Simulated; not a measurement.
# S18Tl12Sn6, a composed functional: a self-consistent calculation at fixed positions

Program: an electronic-structure code (development build), plane waves with its own PAW datasets. The cell is a slab in vacuum. It was generated, and needn't be a real material.

## Input

Lengths are in Å, energies in eV and positions fractional. Keys for the starting density, mixing and convergence are left out.

```yaml
crystal:
  lattice:
    - [7.529374, 0.0, 0.0]
    - [0.832669, -11.926495, 0.0]
    - [0.0, 0.0, 21.279256]
  atoms:
    - { symbol: S, position: [0.984857, 0.133146, 0.115138] }
    - { symbol: S, position: [0.003044, 0.078685, 0.298329] }
    - { symbol: S, position: [0.028444, 0.021266, 0.475451] }
    - { symbol: S, position: [0.024263, 0.798794, 0.088353] }
    - { symbol: S, position: [0.016677, 0.740998, 0.266102] }
    - { symbol: S, position: [0.036502, 0.688706, 0.44683] }
    - { symbol: Tl, position: [0.742509, 0.01215, 0.010195] }
    - { symbol: Tl, position: [0.763961, 0.950168, 0.191718] }
    - { symbol: Tl, position: [0.773944, 0.894617, 0.374369] }
    - { symbol: Tl, position: [0.262881, 0.982829, 0.018099] }
    - { symbol: Tl, position: [0.267618, 0.926617, 0.191587] }
    - { symbol: Tl, position: [0.274665, 0.87842, 0.369363] }
    - { symbol: Tl, position: [0.791782, 0.623104, 0.162123] }
    - { symbol: Tl, position: [0.80997, 0.568066, 0.34526] }
    - { symbol: Tl, position: [0.811848, 0.511275, 0.519885] }
    - { symbol: Tl, position: [0.223037, 0.311736, 0.042359] }
    - { symbol: Tl, position: [0.228231, 0.251355, 0.221306] }
    - { symbol: Tl, position: [0.230625, 0.198081, 0.399758] }
    - { symbol: Sn, position: [0.729445, 0.256726, 0.132465] }
    - { symbol: Sn, position: [0.73821, 0.200131, 0.31015] }
    - { symbol: Sn, position: [0.759965, 0.149204, 0.485076] }
    - { symbol: Sn, position: [0.277767, 0.67627, 0.079009] }
    - { symbol: Sn, position: [0.292631, 0.619184, 0.25959] }
    - { symbol: Sn, position: [0.31425, 0.564554, 0.431394] }
    - { symbol: S, position: [0.472164, 0.140153, 0.118267] }
    - { symbol: S, position: [0.49028, 0.084095, 0.301502] }
    - { symbol: S, position: [0.496304, 0.03023, 0.478604] }
    - { symbol: S, position: [0.523194, 0.795242, 0.086595] }
    - { symbol: S, position: [0.543962, 0.732285, 0.265598] }
    - { symbol: S, position: [0.565419, 0.685707, 0.447785] }
    - { symbol: S, position: [0.720936, 0.411241, 0.051566] }
    - { symbol: S, position: [0.72157, 0.351241, 0.226603] }
    - { symbol: S, position: [0.736656, 0.296134, 0.407235] }
    - { symbol: S, position: [0.302103, 0.519331, 0.159207] }
    - { symbol: S, position: [0.303054, 0.476389, 0.330438] }
    - { symbol: S, position: [0.323949, 0.408575, 0.508511] }
kpoints:
  mp_grid: { grid: [3, 2, 1], shift: [0.5, 0.5, 0.0] }
magnetization:
  spin_polarized: false
scf:
  occupations: { method: fermi_dirac }
  lower_state_search: "off"
hamiltonian:
  pseudopotentials: { kind: paw }
  xc: { exchange: r2scan, correlation: pbe }
basis:
  ecutwfc: 500
```

## Result

- Free energy: -190026.3666 eV per cell, -5278.5102 eV per atom (its zero depends on the PAW datasets)
- Energy extrapolated to zero smearing: -190026.1751 eV per cell
- Valence electrons: 348
- k-points at the start of the run: 3
- Spin: not polarised

Electrons near each atom are the smooth valence density's integral over a sphere (radii in Å: S 1.32, Tl 1.40, Sn 1.40). The spheres may overlap, only waves up to 11 Å⁻¹ are summed, and the values aren't ionic charges.

| Atom | Electrons |
|---|---|
| S 1 | 5.32 |
| S 2 | 5.29 |
| S 3 | 5.15 |
| S 4 | 5.29 |
| S 5 | 5.26 |
| S 6 | 5.20 |
| Tl 7 | 11.09 |
| Tl 8 | 11.11 |
| Tl 9 | 11.11 |
| Tl 10 | 11.11 |
| Tl 11 | 11.12 |
| Tl 12 | 11.10 |
| Tl 13 | 11.12 |
| Tl 14 | 11.13 |
| Tl 15 | 11.10 |
| Tl 16 | 11.09 |
| Tl 17 | 11.13 |
| Tl 18 | 11.11 |
| Sn 19 | 12.33 |
| Sn 20 | 12.30 |
| Sn 21 | 12.13 |
| Sn 22 | 12.23 |
| Sn 23 | 12.38 |
| Sn 24 | 12.21 |
| S 25 | 5.27 |
| S 26 | 5.28 |
| S 27 | 5.11 |
| S 28 | 5.25 |
| S 29 | 5.28 |
| S 30 | 5.21 |
| S 31 | 5.15 |
| S 32 | 5.38 |
| S 33 | 5.40 |
| S 34 | 5.30 |
| S 35 | 5.48 |
| S 36 | 5.14 |

Long-wave Fourier components of the smooth valence density, as its integral over the cell times exp(-iG·r), in electrons:

| h k l | d, Å | Re | Im |
|---|---|---|---|
| 0 0 1 | 21.279 | -15.9 | -202 |
| 0 1 0 | 11.927 | 16.8 | -4.89 |
| 0 0 2 | 10.640 | 22.0 | -2.23 |
| 0 1 1 | 10.404 | 25.8 | -7.88 |
| 0 1 -1 | 10.404 | 16.4 | 10.4 |
| 0 1 2 | 7.939 | 0.60 | -7.77 |
| 0 1 -2 | 7.939 | 8.43 | -15.2 |
| 1 0 0 | 7.511 | -5.31 | 0.61 |
| 0 0 3 | 7.093 | -11.7 | -57.4 |
| 1 0 1 | 7.083 | -6.37 | -12.3 |
| 1 0 -1 | 7.083 | 0.83 | -20.7 |
| 1 1 0 | 6.565 | 26.4 | 10.5 |
| 1 1 1 | 6.273 | 5.80 | -21.5 |
| 1 1 -1 | 6.273 | -8.36 | 14.4 |

This state isn't known to be the ground state.
